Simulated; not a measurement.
# Co2Sb2S2, a composed functional: a self-consistent calculation at fixed positions

Program: an electronic-structure code (development build), plane waves with its own PAW datasets. The cell is strained, with displaced atoms. It was generated, and needn't be a real material.

## Input

Lengths are in Å, energies in eV and positions fractional. Keys for the starting density, mixing and convergence are left out.

```yaml
crystal:
  lattice:
    - [4.833872, 0.017144, 0.031585]
    - [0.020588, 5.742545, -0.035056]
    - [0.023385, -0.021613, 3.591636]
  atoms:
    - { symbol: Co, position: [0.276552, 0.991384, 0.009565], spin: 2.1 }
    - { symbol: Co, position: [0.710769, 0.481887, 0.492182], spin: 2.1 }
    - { symbol: Sb, position: [0.040439, 0.360742, 0.971612] }
    - { symbol: Sb, position: [0.949732, 0.889871, 0.528907] }
    - { symbol: S, position: [0.457278, 0.640046, 0.021331] }
    - { symbol: S, position: [0.542085, 0.159966, 0.476628] }
  symmetry: { detect: false, time_reversal: true }
kpoints:
  mp_grid: { grid: [4, 3, 5], shift: [0, 0, 0] }
magnetization:
  spin_polarized: true
scf:
  occupations: { method: fermi_dirac, width: 0.0159 }
hamiltonian:
  pseudopotentials: { kind: paw }
  xc:
    exchange: hjs_pbesol
    correlation: pbesol
    exx: { coeff: 0.289, omega: 0.187 }
basis:
  ecutwfc: 420
```

## Result

- Free energy: -24861.7659 eV per cell, -4143.6277 eV per atom (its zero depends on the PAW datasets)
- Energy extrapolated to zero smearing: -24861.7659 eV per cell
- Valence electrons: 76
- k-points at the start of the run: 31
- Spin: collinear, with every site's spin moment under 0.01 μB

Electrons near each atom are the smooth valence density's integral over a sphere (radii in Å: Co 1.39, Sb 1.40, S 1.32). The spheres may overlap, only waves up to 11 Å⁻¹ are summed, and the values aren't ionic charges.

| Atom | Electrons |
|---|---|
| Co 1 | 17.28 |
| Co 2 | 17.40 |
| Sb 3 | 13.26 |
| Sb 4 | 13.24 |
| S 5 | 5.48 |
| S 6 | 5.64 |

Long-wave Fourier components of the smooth valence density, as its integral over the cell times exp(-iG·r), in electrons:

| h k l | d, Å | Re | Im |
|---|---|---|---|
| 0 1 0 | 5.742 | 1.21 | -2.89 |
| 1 0 0 | 4.833 | 8.24 | 0.43 |
| 1 1 0 | 3.711 | 2.28 | -22.9 |
| 1 -1 0 | 3.685 | 2.83 | -21.0 |
| 0 0 1 | 3.591 | 0.01 | 1.15 |
| 0 1 -1 | 3.062 | 9.77 | -6.13 |
| 0 1 1 | 3.028 | 10.0 | -5.92 |
| 1 0 1 | 2.901 | 0.90 | -26.5 |
| 0 2 0 | 2.871 | 23.0 | 16.4 |
| 1 0 -1 | 2.865 | 1.36 | -34.0 |
| 1 -1 1 | 2.595 | -14.1 | 13.8 |
| 1 1 1 | 2.583 | -14.9 | -15.0 |
| 1 1 -1 | 2.578 | -11.9 | -13.7 |
| 1 -1 -1 | 2.549 | -10.1 | 11.7 |

This state isn't known to be the ground state.
